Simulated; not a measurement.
# PBO4, a composed functional: a self-consistent calculation at fixed positions

Program: an electronic-structure code (development build), plane waves with its own PAW datasets. The cell is strained, with displaced atoms. It was generated, and needn't be a real material.

## Input

Lengths are in Å, energies in eV and positions fractional. Keys for the starting density, mixing and convergence are left out.

```yaml
crystal:
  lattice:
    - [-0.014353, 4.331716, 0.027934]
    - [4.341723, -0.014353, 0.002989]
    - [2.161394, 2.137273, -3.32607]
  atoms:
    - { symbol: P, position: [0.017812, 0.006441, 0.968958] }
    - { symbol: B, position: [0.788952, 0.269491, 0.498764] }
    - { symbol: O, position: [0.408194, 0.211779, 0.778115] }
    - { symbol: O, position: [0.732484, 0.108059, 0.295996] }
    - { symbol: O, position: [0.89154, 0.960281, 0.736442] }
    - { symbol: O, position: [0.992247, 0.65188, 0.22737] }
kpoints:
  mp_grid: { grid: [5, 5, 5], shift: [0.5, 0.0, 0.5] }
magnetization:
  spin_polarized: false
scf:
  occupations: { method: fermi_dirac }
  lower_state_search: "off"
hamiltonian:
  pseudopotentials: { kind: paw }
  xc: { exchange: pbe, correlation: pbe }
basis:
  ecutwfc: 420
```

## Result

- Free energy: -3182.5276 eV per cell, -530.4213 eV per atom (its zero depends on the PAW datasets)
- Energy extrapolated to zero smearing: -3182.5276 eV per cell
- Valence electrons: 32
- k-points at the start of the run: 63
- Spin: not polarised

Electrons near each atom are the smooth valence density's integral over a sphere (radii in Å: P 1.39, B 1.15, O 0.95). The spheres may overlap, only waves up to 11 Å⁻¹ are summed, and the values aren't ionic charges.

| Atom | Electrons |
|---|---|
| P 1 | 10.58 |
| B 2 | 5.01 |
| O 3 | 6.08 |
| O 4 | 5.91 |
| O 5 | 6.07 |
| O 6 | 6.26 |

Long-wave Fourier components of the smooth valence density, as its integral over the cell times exp(-iG·r), in electrons:

| h k l | d, Å | Re | Im |
|---|---|---|---|
| 1 0 0 | 3.656 | 6.52 | 6.75 |
| 0 1 0 | 3.643 | 8.95 | -4.15 |
| 0 1 1 | 3.638 | 5.05 | 7.31 |
| 1 0 1 | 3.614 | 6.14 | -8.00 |
| 0 0 1 | 3.341 | 0.33 | 0.41 |
| 1 -1 0 | 3.077 | 0.41 | -3.10 |
| 1 1 1 | 3.056 | -0.86 | 0.01 |
| 1 -1 -1 | 2.272 | 0.48 | -11.0 |
| 1 1 0 | 2.267 | 0.51 | 10.9 |
| 1 -1 1 | 2.254 | 2.78 | 6.85 |
| 1 1 2 | 2.244 | 0.87 | -9.97 |
| 0 2 1 | 2.171 | -6.42 | 0.59 |
| 2 0 1 | 2.166 | -4.06 | 2.08 |
| 1 0 -1 | 1.991 | -2.69 | 1.13 |

This state isn't known to be the ground state.
